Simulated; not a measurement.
# Tb2Sb2, r2SCAN +U: a self-consistent calculation at fixed positions

Program: an electronic-structure code (development build), plane waves with its own PAW datasets. The cell matches entry 1537716 of the Crystallography Open Database, at 0.973 times its volume per atom.

## Input

Lengths are in Å, energies in eV and positions fractional. Keys for the starting density, mixing and convergence are left out.

```yaml
crystal:
  lattice:
    - [3.05675768, 3.05675768, 6.11351535]
    - [-3.05675768, 3.05675768, 0.0]
    - [3.05675768, 3.05675768, 0.0]
  atoms:
    - { symbol: Tb, position: [0.0, 0.5, 0.5], spin: 6.0 }
    - { symbol: Tb, position: [0.5, 0.0, 0.5], spin: -6.0 }
    - { symbol: Sb, position: [0.0, 0.0, 0.0] }
    - { symbol: Sb, position: [0.5, 0.5, 0.0] }
kpoints:
  mp_grid: { grid: [3, 4, 5], shift: [0.0, 0.0, 0.0] }
magnetization:
  spin_polarized: true
scf:
  occupations: { method: fermi_dirac, width: 0.0238 }
hamiltonian:
  pseudopotentials: { kind: paw }
  xc: r2scan
  hubbard: { projectors: atomic, sites: [{ species: Tb, l: f, u_eff: 3.65 }] }
basis:
  ecutwfc: 500
```

## Result

- Free energy: -32917.1351 eV per cell, -8229.2838 eV per atom (its zero depends on the PAW datasets)
- Energy extrapolated to zero smearing: -32917.1349 eV per cell
- Valence electrons: 68
- k-points at the start of the run: 24
- Spin: collinear
- Total spin moment of the cell: about 0.0 μB

Electrons near each atom are the smooth valence density's integral over a sphere (radii in Å: Tb 1.40, Sb 1.40). The spheres may overlap, only waves up to 11 Å⁻¹ are summed, and the values aren't ionic charges. The spin moments are the program's own, from other spheres that don't overlap.

| Atom | Electrons | Spin moment, μB |
|---|---|---|
| Tb 1 | 16.66 | 6.07 |
| Tb 2 | 16.66 | -6.07 |
| Sb 3 | 13.38 | -0.03 |
| Sb 4 | 13.38 | 0.03 |

Long-wave Fourier components of the smooth valence density, as its integral over the cell times exp(-iG·r), in electrons:

| h k l | d, Å | Re | Im |
|---|---|---|---|
| 1 1 0 | 3.530 | -5.34 | 0.00 |
| 1 -1 0 | 3.530 | -5.34 | 0.00 |
| 0 0 1 | 3.530 | -5.34 | 0.00 |
| 2 0 1 | 3.530 | -5.34 | 0.00 |
| 1 1 1 | 3.057 | 41.3 | 0.00 |
| 1 -1 1 | 3.057 | 41.3 | 0.00 |
| 2 0 0 | 3.057 | 41.3 | 0.00 |
| 0 2 0 | 2.162 | 29.5 | 0.00 |
| 2 0 2 | 2.162 | 29.5 | 0.00 |
| 1 -1 -1 | 2.162 | 29.5 | 0.00 |
| 3 1 1 | 2.162 | 29.5 | 0.00 |
| 3 -1 1 | 2.162 | 29.5 | 0.00 |
| 1 1 -1 | 2.162 | 29.5 | 0.00 |
| 0 2 1 | 1.843 | -3.16 | 0.00 |

This state isn't known to be the ground state. An open f shell has many self-consistent states, and a run often ends in a higher one.
